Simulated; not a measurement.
# Ba2YbReO6, PBE: a self-consistent calculation at fixed positions

Program: an electronic-structure code (development build), plane waves with its own PAW datasets. The cell is strained, with displaced atoms. It was generated, and needn't be a real material.

## Input

Lengths are in Å, energies in eV and positions fractional. Keys for the starting density, mixing and convergence are left out.

```yaml
crystal:
  lattice:
    - [-0.01948, 4.158821, 4.167936]
    - [4.155394, -0.026923, 4.175378]
    - [4.142062, 4.152932, -0.013591]
  atoms:
    - { symbol: Ba, position: [0.247739, 0.269888, 0.250975] }
    - { symbol: Ba, position: [0.739694, 0.751869, 0.750587] }
    - { symbol: Yb, position: [0.500177, 0.513118, 0.49711] }
    - { symbol: Re, position: [0.997663, 0.011205, 0.995807] }
    - { symbol: O, position: [0.735387, 0.273764, 0.242636] }
    - { symbol: O, position: [0.241833, 0.764551, 0.248636] }
    - { symbol: O, position: [0.247157, 0.751196, 0.748689] }
    - { symbol: O, position: [0.744616, 0.271186, 0.742279] }
    - { symbol: O, position: [0.229046, 0.263758, 0.75272] }
    - { symbol: O, position: [0.753721, 0.740729, 0.261259] }
kpoints:
  mp_grid: { grid: [4, 4, 4], shift: [0.5, 0.0, 0.0] }
magnetization:
  spin_polarized: false
scf:
  occupations: { method: fermi_dirac }
  lower_state_search: "off"
hamiltonian:
  pseudopotentials: { kind: paw }
  xc: pbe
basis:
  ecutwfc: 420
```

## Result

- Free energy: -39975.4343 eV per cell, -3997.5434 eV per atom (its zero depends on the PAW datasets)
- Energy extrapolated to zero smearing: -39975.3255 eV per cell
- Valence electrons: 95
- k-points at the start of the run: 32
- Spin: not polarised

Electrons near each atom are the smooth valence density's integral over a sphere (radii in Å: Ba 1.40, Yb 1.40, Re 1.40, O 0.95). The spheres may overlap, only waves up to 11 Å⁻¹ are summed, and the values aren't ionic charges.

| Atom | Electrons |
|---|---|
| Ba 1 | 7.38 |
| Ba 2 | 7.38 |
| Yb 3 | 22.93 |
| Re 4 | 13.59 |
| O 5 | 5.68 |
| O 6 | 5.67 |
| O 7 | 5.68 |
| O 8 | 5.68 |
| O 9 | 5.67 |
| O 10 | 5.69 |

Long-wave Fourier components of the smooth valence density, as the integral over the cell of the density times exp(-iG·r), in electrons:

| h k l | d, Å | Re | Im |
|---|---|---|---|
| 0 1 0 | 4.832 | -11.3 | 1.02 |
| 1 0 0 | 4.821 | -8.59 | 0.23 |
| 0 0 1 | 4.811 | -9.12 | -0.07 |
| 1 1 1 | 4.790 | -7.43 | 0.96 |
| 1 1 0 | 4.178 | 29.2 | -3.28 |
| 1 0 1 | 4.169 | 29.2 | 0.60 |
| 0 1 1 | 4.158 | 29.2 | -1.84 |
| 0 1 -1 | 2.959 | 21.8 | -2.78 |
| 1 -1 0 | 2.956 | 21.9 | 0.74 |
| 1 0 -1 | 2.950 | 21.9 | -1.11 |
| 1 2 1 | 2.945 | 21.4 | -4.39 |
| 2 1 1 | 2.944 | 21.7 | -1.09 |
| 1 1 2 | 2.933 | 21.6 | -1.63 |
| 1 -1 1 | 2.523 | -9.99 | -0.86 |

This state isn't known to be the ground state.
